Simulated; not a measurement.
# Si4Gd4Co2, a composed functional: a self-consistent calculation at fixed positions

Program: an electronic-structure code (development build), plane waves with its own PAW datasets. The cell is strained, with displaced atoms. It was generated, and needn't be a real material.

## Input

Lengths are in Å, energies in eV and positions fractional. Keys for the starting density, mixing and convergence are left out.

```yaml
crystal:
  lattice:
    - [0.032454, 4.162119, 0.00622]
    - [5.243479, -2.039884, -0.01943]
    - [-0.334765, 2.064941, -8.777893]
  atoms:
    - { symbol: Si, position: [0.355349, 0.257821, 0.563433] }
    - { symbol: Si, position: [0.643137, 0.73396, 0.435173] }
    - { symbol: Gd, position: [0.191468, 0.272848, 0.895617] }
    - { symbol: Gd, position: [0.802086, 0.72249, 0.10573] }
    - { symbol: Gd, position: [0.994257, 0.66847, 0.673299] }
    - { symbol: Gd, position: [0.001338, 0.324697, 0.328604] }
    - { symbol: Co, position: [0.271297, 0.916904, 0.377742] }
    - { symbol: Co, position: [0.731587, 0.081912, 0.624228] }
    - { symbol: Si, position: [0.504814, 0.872631, 0.876279] }
    - { symbol: Si, position: [0.499994, 0.1319, 0.121279] }
kpoints:
  mp_grid: { grid: [5, 4, 2], shift: [0.0, 0.0, 0.0] }
magnetization:
  spin_polarized: false
scf:
  occupations: { method: cold, width: 0.0593 }
  lower_state_search: "off"
hamiltonian:
  pseudopotentials: { kind: paw }
  xc: { exchange: { pbe: 0.64, slater: 0.36 }, correlation: vwn5 }
basis:
  ecutwfc: 420
```

## Result

- Free energy: -49987.8943 eV per cell, -4998.7894 eV per atom (its zero depends on the PAW datasets)
- Energy extrapolated to zero smearing: -49987.9188 eV per cell
- Valence electrons: 122
- k-points at the start of the run: 22
- Spin: not polarised

Electrons near each atom are the smooth valence density's integral over a sphere (radii in Å: Si 1.40, Gd 1.40, Co 1.39). The spheres may overlap, only waves up to 11 Å⁻¹ are summed, and the values aren't ionic charges.

| Atom | Electrons |
|---|---|
| Si 1 | 3.57 |
| Si 2 | 3.55 |
| Gd 3 | 15.96 |
| Gd 4 | 15.95 |
| Gd 5 | 15.97 |
| Gd 6 | 15.98 |
| Co 7 | 16.87 |
| Co 8 | 16.88 |
| Si 9 | 3.50 |
| Si 10 | 3.50 |

Long-wave Fourier components of the smooth valence density, as its integral over the cell times exp(-iG·r), in electrons:

| h k l | d, Å | Re | Im |
|---|---|---|---|
| 0 0 1 | 8.782 | -14.1 | 0.14 |
| 0 1 0 | 5.256 | 11.6 | -0.34 |
| 0 1 -1 | 4.585 | -17.8 | -0.05 |
| 0 1 1 | 4.438 | -8.06 | -0.01 |
| 0 0 2 | 4.391 | -4.61 | 0.15 |
| 1 0 0 | 3.811 | 24.1 | 0.61 |
| 1 0 1 | 3.785 | -7.51 | 0.56 |
| 1 -1 1 | 3.768 | 25.5 | -0.25 |
| 1 -1 0 | 3.752 | -5.64 | 0.36 |
| 0 1 -2 | 3.432 | -15.8 | -0.73 |
| 0 1 2 | 3.310 | 26.6 | 0.37 |
| 1 0 -1 | 3.265 | 2.25 | -0.39 |
| 1 -1 2 | 3.232 | 2.45 | -0.33 |
| 1 0 2 | 3.216 | 33.4 | -0.36 |

This state isn't known to be the ground state.
